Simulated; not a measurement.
# Co2LuSi2, HSE06: a self-consistent calculation at fixed positions

Program: an electronic-structure code (development build), plane waves with its own PAW datasets. The cell is a known structure type with other elements put in, at an estimated volume. It was generated, and needn't be a real material.

## Input

Lengths are in Å, energies in eV and positions fractional. Keys for the starting density, mixing and convergence are left out.

```yaml
crystal:
  lattice:
    - [0.0, 4.032454, 0.0]
    - [4.032454, 0.0, 0.0]
    - [2.016227, 2.016227, -4.685328]
  atoms:
    - { symbol: Co, position: [0.75, 0.25, 0.5] }
    - { symbol: Co, position: [0.25, 0.75, 0.5] }
    - { symbol: Lu, position: [0.0, 0.0, 0.0] }
    - { symbol: Si, position: [0.375, 0.375, 0.25] }
    - { symbol: Si, position: [0.625, 0.625, 0.75] }
kpoints:
  mp_grid: { grid: [3, 3, 3], shift: [0, 0, 0] }
magnetization:
  spin_polarized: false
scf:
  occupations: { method: fermi_dirac }
hamiltonian:
  pseudopotentials: { kind: paw }
  xc: hse06
basis:
  ecutwfc: 420
```

## Result

The hybrid ran on the mesh above. Its free energy and density were then corrected to a 5×5×4 mesh, by adding the change that a PBE run showed between the two meshes.

- Free energy: -26255.6406 eV per cell, -5251.1281 eV per atom (its zero depends on the PAW datasets)
- Valence electrons: 67
- k-points at the start of the run: 6
- Spin: not polarised

Electrons near each atom are the smooth valence density's integral over a sphere (radii in Å: Co 1.39, Lu 1.40, Si 1.40). The spheres may overlap, only waves up to 11 Å⁻¹ are summed, and the values aren't ionic charges.

| Atom | Electrons |
|---|---|
| Co 1 | 16.95 |
| Co 2 | 16.95 |
| Lu 3 | 22.78 |
| Si 4 | 3.73 |
| Si 5 | 3.73 |

Long-wave Fourier components of the smooth valence density, as its integral over the cell times exp(-iG·r), in electrons:

| h k l | d, Å | Re | Im |
|---|---|---|---|
| 0 0 1 | 4.685 | -8.96 | 0.00 |
| 0 1 0 | 3.704 | 16.6 | 0.00 |
| 0 1 1 | 3.704 | 16.6 | 0.00 |
| 1 0 0 | 3.704 | 16.6 | 0.00 |
| 1 0 1 | 3.704 | 16.6 | 0.00 |
| 1 1 1 | 2.851 | -6.25 | 0.00 |
| 1 -1 0 | 2.851 | -6.25 | 0.00 |
| 0 1 2 | 2.469 | 15.7 | 0.00 |
| 0 1 -1 | 2.469 | 15.7 | 0.00 |
| 1 0 2 | 2.469 | 15.7 | 0.00 |
| 1 0 -1 | 2.469 | 15.7 | 0.00 |
| 1 1 0 | 2.436 | 37.2 | 0.00 |
| 1 1 2 | 2.436 | 37.2 | 0.00 |
| 1 -1 1 | 2.436 | 37.2 | 0.00 |

This state isn't known to be the ground state.
